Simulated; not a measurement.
# LuBi2Cu4Br, r2SCAN: a self-consistent calculation at fixed positions

Program: an electronic-structure code (development build), plane waves with its own PAW datasets. The cell is a known structure type with other elements put in, at an estimated volume. It was generated, and needn't be a real material.

## Input

Lengths are in Å, energies in eV and positions fractional. Keys for the starting density, mixing and convergence are left out.

```yaml
crystal:
  lattice:
    - [3.976844, 0.0, 0.0]
    - [0.0, 3.976844, 0.0]
    - [0.0, 0.0, 9.443038]
  atoms:
    - { symbol: Lu, position: [0.0, 0.0, 0.0] }
    - { symbol: Bi, position: [0.5, 0.5, 0.7293] }
    - { symbol: Bi, position: [0.5, 0.5, 0.2707] }
    - { symbol: Cu, position: [0.5, 0.0, 0.854] }
    - { symbol: Cu, position: [0.0, 0.5, 0.854] }
    - { symbol: Cu, position: [0.5, 0.0, 0.146] }
    - { symbol: Cu, position: [0.0, 0.5, 0.146] }
    - { symbol: Br, position: [0.0, 0.0, 0.5] }
kpoints:
  mp_grid: { grid: [5, 5, 2], shift: [0.5, 0.5, 0.0] }
magnetization:
  spin_polarized: false
scf:
  occupations: { method: fermi_dirac }
  lower_state_search: "off"
hamiltonian:
  pseudopotentials: { kind: paw }
  xc: r2scan
total_charge: 1
basis:
  ecutwfc: 500
```

## Result

- Free energy: -68889.6344 eV per cell, -8611.2043 eV per atom (its zero depends on the PAW datasets)
- Energy extrapolated to zero smearing: -68889.5714 eV per cell
- Valence electrons: 137
- k-points at the start of the run: 12
- Spin: not polarised

Electrons near each atom are the smooth valence density's integral over a sphere (radii in Å: Lu 1.40, Bi 1.40, Cu 1.40, Br 1.40). The spheres may overlap, only waves up to 11 Å⁻¹ are summed, and the values aren't ionic charges.

| Atom | Electrons |
|---|---|
| Lu 1 | 23.57 |
| Bi 2 | 13.17 |
| Bi 3 | 13.17 |
| Cu 4 | 19.18 |
| Cu 5 | 19.18 |
| Cu 6 | 19.18 |
| Cu 7 | 19.18 |
| Br 8 | 5.94 |

Long-wave Fourier components of the smooth valence density, as its integral over the cell times exp(-iG·r), in electrons:

| h k l | d, Å | Re | Im |
|---|---|---|---|
| 0 0 1 | 9.443 | 58.5 | 0.00 |
| 0 0 2 | 4.721 | -13.1 | 0.00 |
| 0 1 0 | 3.977 | 3.86 | 0.00 |
| 1 0 0 | 3.977 | 3.86 | 0.00 |
| 0 1 1 | 3.665 | 17.5 | 0.00 |
| 0 1 -1 | 3.665 | 17.5 | 0.00 |
| 1 0 1 | 3.665 | 17.5 | 0.00 |
| 1 0 -1 | 3.665 | 17.5 | 0.00 |
| 0 0 3 | 3.148 | -34.2 | 0.00 |
| 0 1 2 | 3.042 | 35.7 | 0.00 |
| 0 1 -2 | 3.042 | 35.7 | 0.00 |
| 1 0 2 | 3.042 | 35.7 | 0.00 |
| 1 0 -2 | 3.042 | 35.7 | 0.00 |
| 1 1 0 | 2.812 | -22.8 | 0.00 |

This state isn't known to be the ground state.
